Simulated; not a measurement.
# Au3In3Nd3, PBE: a self-consistent calculation at fixed positions

Program: an electronic-structure code (development build), plane waves with its own PAW datasets. The cell is strained, with displaced atoms. It was generated, and needn't be a real material.

## Input

Lengths are in Å, energies in eV and positions fractional. Keys for the starting density, mixing and convergence are left out.

```yaml
crystal:
  lattice:
    - [3.932528, 6.880769, 0.117067]
    - [-3.992433, 6.915355, -0.121065]
    - [0.127226, -0.001233, 4.300345]
  atoms:
    - { symbol: Au, position: [0.977768, 0.104182, 0.516119] }
    - { symbol: Au, position: [0.294501, 0.329397, 0.060968] }
    - { symbol: Au, position: [0.673799, 0.627834, 0.058387] }
    - { symbol: In, position: [0.190855, 0.75653, 0.994657] }
    - { symbol: In, position: [0.759665, 0.005368, 0.966376] }
    - { symbol: In, position: [0.049454, 0.262405, 0.986971] }
    - { symbol: Nd, position: [0.5414, 0.397533, 0.418434] }
    - { symbol: Nd, position: [0.397859, 0.972444, 0.5244] }
    - { symbol: Nd, position: [0.958204, 0.625232, 0.552953] }
kpoints:
  mp_grid: { grid: [3, 3, 4], shift: [0.5, 0.0, 0.5] }
magnetization:
  spin_polarized: false
scf:
  occupations: { method: fermi_dirac }
  lower_state_search: "off"
hamiltonian:
  pseudopotentials: { kind: paw }
  xc: pbe
basis:
  ecutwfc: 420
```

## Result

- Free energy: -78232.8651 eV per cell, -8692.5406 eV per atom (its zero depends on the PAW datasets)
- Energy extrapolated to zero smearing: -78231.8744 eV per cell
- Valence electrons: 138
- k-points at the start of the run: 18
- Spin: not polarised

Electrons near each atom are the smooth valence density's integral over a sphere (radii in Å: Au 1.40, In 1.40, Nd 1.40). The spheres may overlap, only waves up to 11 Å⁻¹ are summed, and the values aren't ionic charges.

| Atom | Electrons |
|---|---|
| Au 1 | 17.92 |
| Au 2 | 18.10 |
| Au 3 | 17.84 |
| In 4 | 11.44 |
| In 5 | 11.47 |
| In 6 | 11.88 |
| Nd 7 | 11.53 |
| Nd 8 | 11.48 |
| Nd 9 | 11.52 |

Long-wave Fourier components of the smooth valence density, as its integral over the cell times exp(-iG·r), in electrons:

| h k l | d, Å | Re | Im |
|---|---|---|---|
| 1 1 0 | 6.898 | -2.51 | -6.41 |
| 0 1 0 | 6.891 | -1.59 | -10.3 |
| 1 0 0 | 6.839 | 10.8 | -2.58 |
| 0 0 1 | 4.295 | 15.8 | -6.37 |
| 1 2 0 | 3.991 | 15.4 | -3.73 |
| 2 1 0 | 3.961 | 14.6 | 1.02 |
| 1 -1 0 | 3.957 | 24.8 | 5.48 |
| 0 1 -1 | 3.733 | -10.1 | -7.87 |
| 1 0 1 | 3.724 | -5.89 | 7.53 |
| 1 1 -1 | 3.646 | -12.8 | 6.46 |
| 1 1 1 | 3.645 | -14.0 | 5.90 |
| 0 1 1 | 3.562 | -18.0 | 14.6 |
| 1 0 -1 | 3.556 | -3.84 | -15.1 |
| 2 2 0 | 3.449 | -2.42 | 2.59 |

This state isn't known to be the ground state.
